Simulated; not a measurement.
# CrN2Ag, PBE with spin-orbit coupling: a self-consistent calculation at fixed positions

Program: an electronic-structure code (development build), plane waves with its own PAW datasets. The cell is a known structure type with other elements put in, at an estimated volume. It was generated, and needn't be a real material.

## Input

Lengths are in Å, energies in eV and positions fractional. Keys for the starting density, mixing and convergence are left out.

```yaml
crystal:
  lattice:
    - [3.03323274, 0.0, 0.0]
    - [-1.51661637, 2.62686168, 0.0]
    - [-1.51661637, 0.87562056, 5.93747532]
  atoms:
    - { symbol: Cr, position: [0.0, 0.0, 0.0], spin: 3, spin_axis: [-0.245, 0.14145, 0.95915] }
    - { symbol: "N", position: [0.73, 0.27, 0.19] }
    - { symbol: "N", position: [0.274, 0.726, 0.822] }
    - { symbol: Ag, position: [0.155, 0.845, 0.465] }
kpoints:
  mp_grid: { grid: [7, 7, 3], shift: [0.5, 0.5, 0.5] }
magnetization:
  noncollinear: true
  spin_orbit: true
scf:
  occupations: { method: gaussian, width: 0.0236 }
hamiltonian:
  pseudopotentials: { kind: paw_fr }
  xc: pbe
basis:
  ecutwfc: 420
```

## Result

- Free energy: -11737.1722 eV per cell, -2934.2931 eV per atom (its zero depends on the PAW datasets)
- Energy extrapolated to zero smearing: -11737.1719 eV per cell
- Valence electrons: 43
- k-points at the start of the run: 147
- Spin: spinor wavefunctions
- Total spin moment of the cell: about (-0.1, 0.1, 1.0) μB

Electrons near each atom are the smooth valence density's integral over a sphere (radii in Å: Cr 1.40, N 1.02, Ag 1.40). The spheres may overlap, only waves up to 11 Å⁻¹ are summed, and the values aren't ionic charges. The spin moments are the program's own, under a smooth weight round each atom that overlaps its neighbours', so an atom can show some of a neighbour's spin and they needn't add up to the total.

| Atom | Electrons | Spin moment (x, y, z), μB |
|---|---|---|
| Cr 1 | 13.88 | -0.12, 0.07, 1.52 |
| N 2 | 4.74 | 0.01, -0.01, -0.18 |
| N 3 | 4.76 | 0.01, -0.01, -0.13 |
| Ag 4 | 18.11 | 0.01, 0.00, -0.10 |

Long-wave Fourier components of the smooth valence density, as its integral over the cell times exp(-iG·r), in electrons:

| h k l | d, Å | Re | Im |
|---|---|---|---|
| 0 0 1 | 5.938 | -0.49 | -3.80 |
| 0 0 2 | 2.969 | 16.0 | 5.66 |
| 0 1 0 | 2.599 | 13.8 | 9.27 |
| 1 0 0 | 2.599 | 13.8 | -9.27 |
| 1 -1 -1 | 2.599 | 13.8 | 9.27 |
| 0 1 1 | 2.520 | -1.29 | -10.0 |
| 1 0 -1 | 2.520 | -1.29 | 10.0 |
| 1 -1 0 | 2.520 | -1.30 | -10.0 |
| 0 1 -1 | 2.263 | 4.48 | -6.46 |
| 1 0 1 | 2.263 | 4.48 | 6.46 |
| 1 -1 -2 | 2.263 | 4.47 | -6.46 |
| 0 1 2 | 2.114 | 5.53 | 9.08 |
| 1 0 -2 | 2.114 | 5.53 | -9.08 |
| 1 -1 1 | 2.114 | 5.52 | 9.08 |

This state isn't known to be the ground state.
